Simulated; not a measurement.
# Ni2S2Tl, PBE +U: a self-consistent calculation at fixed positions

Program: an electronic-structure code (development build), plane waves with its own PAW datasets. The cell matches entry 1538745 of the Crystallography Open Database, at 1.009 times its volume per atom.

## Input

Lengths are in Å, energies in eV and positions fractional. Keys for the starting density, mixing and convergence are left out.

```yaml
crystal:
  lattice:
    - [0.0, 3.802965, 0.0]
    - [3.802965, 0.0, 0.0]
    - [1.901483, 1.901483, -6.403463]
  atoms:
    - { symbol: Ni, position: [0.75, 0.25, 0.5], spin: 2.0 }
    - { symbol: Ni, position: [0.25, 0.75, 0.5], spin: -2.0 }
    - { symbol: S, position: [0.36, 0.36, 0.28] }
    - { symbol: S, position: [0.64, 0.64, 0.72] }
    - { symbol: Tl, position: [0.0, 0.0, 0.0] }
kpoints:
  mp_grid: { grid: [5, 5, 3], shift: [0.5, 0.5, 0.5] }
magnetization:
  spin_polarized: true
scf:
  occupations: { method: fermi_dirac }
hamiltonian:
  pseudopotentials: { kind: paw }
  xc: pbe
  hubbard:
    projectors: all-electron-ortho-atomic
    sites: [{ species: Ni, l: d, u_eff: 5.83 }]
    double_counting: amf
basis:
  ecutwfc: 420
```

## Result

- Free energy: -24931.1020 eV per cell, -4986.2204 eV per atom (its zero depends on the PAW datasets)
- Energy extrapolated to zero smearing: -24931.0904 eV per cell
- Valence electrons: 61
- k-points at the start of the run: 38 (the crystal's symmetry wasn't imposed)
- Spin: collinear
- Total spin moment of the cell: about -1.0 μB

Electrons near each atom are the smooth valence density's integral over a sphere (radii in Å: Ni 1.38, S 1.32, Tl 1.40). The spheres may overlap, only waves up to 11 Å⁻¹ are summed, and the values aren't ionic charges. The spin moments are the program's own, from other spheres that don't overlap.

| Atom | Electrons | Spin moment, μB |
|---|---|---|
| Ni 1 | 17.45 | -0.12 |
| Ni 2 | 17.65 | -0.81 |
| S 3 | 5.45 | 0.03 |
| S 4 | 5.46 | 0.00 |
| Tl 5 | 11.21 | 0.00 |

Long-wave Fourier components of the smooth valence density, as its integral over the cell times exp(-iG·r), in electrons:

| h k l | d, Å | Re | Im |
|---|---|---|---|
| 0 0 1 | 6.404 | -24.2 | 0.01 |
| 0 1 1 | 3.646 | 3.79 | -0.13 |
| 1 0 1 | 3.646 | 3.81 | 0.18 |
| 0 1 0 | 3.646 | 3.82 | 0.13 |
| 1 0 0 | 3.646 | 3.79 | -0.15 |
| 0 0 2 | 3.202 | 29.8 | -0.03 |
| 0 1 2 | 2.840 | 10.7 | 0.12 |
| 1 0 2 | 2.840 | 10.7 | -0.18 |
| 0 1 -1 | 2.840 | 10.7 | -0.12 |
| 1 0 -1 | 2.840 | 10.7 | 0.12 |
| 1 -1 0 | 2.689 | -15.2 | 0.03 |
| 1 1 1 | 2.689 | -15.1 | -0.03 |
| 1 1 2 | 2.479 | 29.2 | 0.03 |
| 1 -1 1 | 2.479 | 29.3 | -0.02 |

This state isn't known to be the ground state.
